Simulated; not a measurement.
# HgMn2O6, PBE with spin-orbit coupling: a self-consistent calculation at fixed positions

Program: an electronic-structure code (development build), plane waves with its own PAW datasets. The cell is a known structure type with other elements put in, at an estimated volume. It was generated, and needn't be a real material.

## Input

Lengths are in Å, energies in eV and positions fractional. Keys for the starting density, mixing and convergence are left out.

```yaml
crystal:
  lattice:
    - [4.594085, 0.0, 0.0]
    - [-2.297043, 3.978598, 0.0]
    - [0.0, 0.0, 4.722051]
  atoms:
    - { symbol: Hg, position: [0.0, 0.0, 0.0] }
    - { symbol: Mn, position: [0.3333, 0.6667, 0.5] }
    - { symbol: Mn, position: [0.6667, 0.3333, 0.5] }
    - { symbol: O, position: [0.38, 0.0, 0.2955] }
    - { symbol: O, position: [0.0, 0.38, 0.2955] }
    - { symbol: O, position: [0.62, 0.62, 0.2955] }
    - { symbol: O, position: [0.0, 0.62, 0.7045] }
    - { symbol: O, position: [0.62, 0.0, 0.7045] }
    - { symbol: O, position: [0.38, 0.38, 0.7045] }
kpoints:
  mp_grid: { grid: [5, 5, 4], shift: [0.0, 0.0, 0.5] }
magnetization:
  noncollinear: true
  spin_orbit: true
scf:
  occupations: { method: fermi_dirac }
hamiltonian:
  pseudopotentials: { kind: paw_fr }
  xc: pbe
basis:
  ecutwfc: 420
```

## Result

- Free energy: -25049.0103 eV per cell, -2783.2234 eV per atom (its zero depends on the PAW datasets)
- Energy extrapolated to zero smearing: -25048.8951 eV per cell
- Valence electrons: 86
- k-points at the start of the run: 30
- Spin: spinor wavefunctions, with every site's spin moment under 0.01 μB

Electrons near each atom are the smooth valence density's integral over a sphere (radii in Å: Hg 1.40, Mn 1.40, O 0.95). The spheres may overlap, only waves up to 11 Å⁻¹ are summed, and the values aren't ionic charges.

| Atom | Electrons |
|---|---|
| Hg 1 | 18.60 |
| Mn 2 | 18.51 |
| Mn 3 | 18.51 |
| O 4 | 5.83 |
| O 5 | 5.83 |
| O 6 | 5.83 |
| O 7 | 5.83 |
| O 8 | 5.83 |
| O 9 | 5.83 |

Long-wave Fourier components of the smooth valence density, as its integral over the cell times exp(-iG·r), in electrons:

| h k l | d, Å | Re | Im |
|---|---|---|---|
| 0 0 1 | 4.722 | -17.9 | 0.00 |
| 0 1 0 | 3.979 | -1.48 | 0.00 |
| 1 0 0 | 3.979 | -1.48 | 0.00 |
| 1 -1 0 | 3.979 | -1.49 | 0.00 |
| 0 1 1 | 3.043 | 24.0 | 0.00 |
| 0 1 -1 | 3.043 | 24.0 | 0.00 |
| 1 0 1 | 3.043 | 24.0 | 0.00 |
| 1 0 -1 | 3.043 | 24.0 | 0.00 |
| 1 -1 1 | 3.043 | 24.0 | 0.00 |
| 1 -1 -1 | 3.043 | 24.0 | 0.00 |
| 0 0 2 | 2.361 | 8.77 | 0.00 |
| 1 1 0 | 2.297 | 16.5 | 0.00 |
| 2 -1 0 | 2.297 | 16.5 | 0.00 |
| 1 -2 0 | 2.297 | 16.5 | 0.00 |

A later search on this cell and these settings reached a state 51 meV per atom lower, so the state above isn't the ground state.
